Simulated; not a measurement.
# Tm4Si2Ba2, PBE: a self-consistent calculation at fixed positions

Program: an electronic-structure code (development build), plane waves with its own PAW datasets. The cell is disordered. It was generated, and needn't be a real material.

## Input

Lengths are in Å, energies in eV and positions fractional. Keys for the starting density, mixing and convergence are left out.

```yaml
crystal:
  lattice:
    - [5.299518, 0.798211, -1.157539]
    - [0.006893, 7.697662, 0.732163]
    - [1.004645, -0.525203, 6.414617]
  atoms:
    - { symbol: Tm, position: [0.47417, 0.850937, 0.624103], spin: 2.0 }
    - { symbol: Tm, position: [0.060597, 0.699911, 0.299135], spin: 2.0 }
    - { symbol: Tm, position: [0.481168, 0.404969, 0.549634], spin: 2.0 }
    - { symbol: Tm, position: [0.936167, 0.089348, 0.554084], spin: 2.0 }
    - { symbol: Si, position: [0.076701, 0.931752, 0.949834], spin: 0.0 }
    - { symbol: Si, position: [0.144469, 0.281459, 0.23881], spin: 0.0 }
    - { symbol: Ba, position: [0.571696, 0.017919, 0.115917], spin: 0.0 }
    - { symbol: Ba, position: [0.980943, 0.568562, 0.803483], spin: 0.0 }
kpoints:
  mp_grid: { grid: [4, 3, 3], shift: [0.5, 0.0, 0.0] }
magnetization:
  spin_polarized: true
scf:
  occupations: { method: fermi_dirac }
hamiltonian:
  pseudopotentials: { kind: paw }
  xc: pbe
basis:
  ecutwfc: 420
```

## Result

- Free energy: -64815.0566 eV per cell, -8101.8821 eV per atom (its zero depends on the PAW datasets)
- Energy extrapolated to zero smearing: -64814.5423 eV per cell
- Valence electrons: 120
- k-points at the start of the run: 18
- Spin: collinear
- Total spin moment of the cell: about 4.7 μB

Electrons near each atom are the smooth valence density's integral over a sphere (radii in Å: Tm 1.40, Si 1.40, Ba 1.40). The spheres may overlap, only waves up to 11 Å⁻¹ are summed, and the values aren't ionic charges. The spin moments are the program's own, from other spheres that don't overlap.

| Atom | Electrons | Spin moment, μB |
|---|---|---|
| Tm 1 | 20.88 | 1.22 |
| Tm 2 | 20.87 | 1.24 |
| Tm 3 | 20.87 | 1.20 |
| Tm 4 | 20.91 | 1.27 |
| Si 5 | 3.21 | 0.00 |
| Si 6 | 3.01 | 0.00 |
| Ba 7 | 7.47 | -0.01 |
| Ba 8 | 7.44 | -0.02 |

Long-wave Fourier components of the smooth valence density, as its integral over the cell times exp(-iG·r), in electrons:

| h k l | d, Å | Re | Im |
|---|---|---|---|
| 0 1 0 | 7.669 | 9.63 | 14.8 |
| 0 0 1 | 6.496 | -49.0 | 8.01 |
| 1 0 0 | 5.425 | 2.30 | -5.00 |
| 0 1 1 | 5.012 | 5.92 | 10.6 |
| 0 1 -1 | 4.903 | -8.93 | -1.47 |
| 1 1 0 | 4.721 | 15.3 | 15.5 |
| 1 0 -1 | 4.322 | 15.9 | 21.8 |
| 1 -1 0 | 4.185 | -5.09 | 4.23 |
| 1 0 1 | 4.022 | 2.51 | -20.7 |
| 1 1 -1 | 3.912 | -52.1 | -4.14 |
| 0 2 0 | 3.834 | 2.10 | 4.36 |
| 1 1 1 | 3.732 | -1.82 | 3.48 |
| 1 -1 -1 | 3.633 | 3.26 | -19.5 |
| 1 -1 1 | 3.414 | -33.0 | -2.76 |

This state isn't known to be the ground state. An open f shell has many self-consistent states, and a run often ends in a higher one.
